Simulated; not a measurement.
# LaBe3Mg, r2SCAN: a self-consistent calculation at fixed positions

Program: an electronic-structure code (development build), plane waves with its own PAW datasets. The cell is a known structure type with other elements put in, then strained and with its atoms displaced. It was generated, and needn't be a real material.

## Input

Lengths are in Å, energies in eV and positions fractional. Keys for the starting density, mixing and convergence are left out.

```yaml
crystal:
  lattice:
    - [0.02857, 3.799722, 0.04535]
    - [3.774916, 0.02857, 0.022395]
    - [1.871587, 1.853081, -5.215149]
  atoms:
    - { symbol: La, position: [0.998991, 0.009459, 0.001887] }
    - { symbol: Be, position: [0.61431, 0.625698, 0.76926] }
    - { symbol: Be, position: [0.387675, 0.396506, 0.221052] }
    - { symbol: Be, position: [0.75285, 0.261238, 0.493034] }
    - { symbol: Mg, position: [0.235175, 0.751465, 0.51305] }
kpoints:
  mp_grid: { grid: [5, 5, 4], shift: [0.5, 0.0, 0.0] }
magnetization:
  spin_polarized: false
scf:
  occupations: { method: fermi_dirac, width: 0.0942 }
  lower_state_search: "off"
hamiltonian:
  pseudopotentials: { kind: paw }
  xc: r2scan
basis:
  ecutwfc: 500
```

## Result

- Free energy: -8469.3764 eV per cell, -1693.8753 eV per atom (its zero depends on the PAW datasets)
- Energy extrapolated to zero smearing: -8469.3225 eV per cell
- Valence electrons: 27
- k-points at the start of the run: 51
- Spin: not polarised

Electrons near each atom are the smooth valence density's integral over a sphere (radii in Å: La 1.40, Be 1.31, Mg 1.40). The spheres may overlap, only waves up to 11 Å⁻¹ are summed, and the values aren't ionic charges.

| Atom | Electrons |
|---|---|
| La 1 | 8.35 |
| Be 2 | 1.98 |
| Be 3 | 1.94 |
| Be 4 | 1.84 |
| Mg 5 | 9.38 |

Long-wave Fourier components of the smooth valence density, as its integral over the cell times exp(-iG·r), in electrons:

| h k l | d, Å | Re | Im |
|---|---|---|---|
| 0 0 1 | 5.248 | -1.99 | 0.58 |
| 1 0 0 | 3.599 | 4.63 | -6.70 |
| 0 1 0 | 3.565 | 3.84 | 6.59 |
| 1 0 1 | 3.545 | 3.76 | 6.70 |
| 0 1 1 | 3.539 | 3.09 | -7.07 |
| 1 1 1 | 2.698 | -3.15 | -0.24 |
| 1 -1 0 | 2.658 | -3.16 | -0.45 |
| 0 0 2 | 2.624 | 9.27 | -1.17 |
| 1 0 -1 | 2.604 | 2.23 | 6.25 |
| 0 1 -1 | 2.580 | 3.84 | -6.45 |
| 0 1 2 | 2.551 | 4.35 | 5.94 |
| 1 0 2 | 2.544 | 2.72 | -6.30 |
| 1 1 0 | 2.424 | 9.24 | 0.37 |
| 1 -1 -1 | 2.379 | 8.96 | 1.36 |

This state isn't known to be the ground state.
